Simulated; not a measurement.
# K3Ag2As2, a composed functional: a self-consistent calculation at fixed positions

Program: an electronic-structure code (development build), plane waves with its own PAW datasets. The cell is a crystal's, with a point defect. It was generated, and needn't be a real material.

## Input

Lengths are in Å, energies in eV and positions fractional. Keys for the starting density, mixing and convergence are left out.

```yaml
crystal:
  lattice:
    - [2.827475, 5.070546, -0.066872]
    - [-2.869028, 5.094537, 0.016344]
    - [-2.954046, 1.671513, 6.946388]
  atoms:
    - { symbol: K, position: [0.485321, 0.966874, 0.50134] }
    - { symbol: Ag, position: [0.475361, 0.533032, 0.982592] }
    - { symbol: Ag, position: [0.987592, 0.550436, 0.958346] }
    - { symbol: K, position: [0.02359, 0.837363, 0.271921] }
    - { symbol: K, position: [0.909989, 0.195477, 0.700038] }
    - { symbol: As, position: [0.74191, 0.505349, 0.26219] }
    - { symbol: As, position: [0.236917, 0.537809, 0.741707] }
kpoints:
  mp_grid: { grid: [4, 4, 3], shift: [0.5, 0.5, 0.5] }
magnetization:
  spin_polarized: false
scf:
  occupations: { method: fermi_dirac }
  lower_state_search: "off"
hamiltonian:
  pseudopotentials: { kind: paw }
  xc:
    exchange: { pbe: { weight: 1.0, kappa: 0.693, mu: 0.1855 } }
    correlation: lyp
basis:
  ecutwfc: 420
```

## Result

- Free energy: -29383.3704 eV per cell, -4197.6243 eV per atom (its zero depends on the PAW datasets)
- Energy extrapolated to zero smearing: -29383.3122 eV per cell
- Valence electrons: 95
- k-points at the start of the run: 24
- Spin: not polarised

Electrons near each atom are the smooth valence density's integral over a sphere (radii in Å: K 1.40, Ag 1.40, As 1.40). The spheres may overlap, only waves up to 11 Å⁻¹ are summed, and the values aren't ionic charges.

| Atom | Electrons |
|---|---|
| K 1 | 7.83 |
| Ag 2 | 18.25 |
| Ag 3 | 18.25 |
| K 4 | 7.87 |
| K 5 | 7.90 |
| As 6 | 14.01 |
| As 7 | 14.42 |

Long-wave Fourier components of the smooth valence density, as its integral over the cell times exp(-iG·r), in electrons:

| h k l | d, Å | Re | Im |
|---|---|---|---|
| 0 0 1 | 6.911 | 21.2 | 6.17 |
| 1 1 0 | 4.948 | 5.97 | 1.80 |
| 0 1 1 | 4.871 | -28.9 | 1.11 |
| 1 0 0 | 4.782 | 6.29 | 0.85 |
| 1 1 1 | 4.545 | -11.9 | 5.80 |
| 1 0 -1 | 4.520 | -16.8 | -4.66 |
| 0 1 0 | 4.458 | -42.5 | 12.2 |
| 1 1 -1 | 3.647 | 19.6 | 4.89 |
| 0 1 2 | 3.631 | -9.13 | -6.26 |
| 1 0 1 | 3.527 | 21.4 | 0.82 |
| 0 0 2 | 3.455 | -0.83 | 8.61 |
| 1 0 -2 | 3.227 | -14.8 | -5.60 |
| 1 1 2 | 3.197 | -13.5 | -5.90 |
| 0 1 -1 | 3.157 | -35.0 | 11.6 |

This state isn't known to be the ground state.
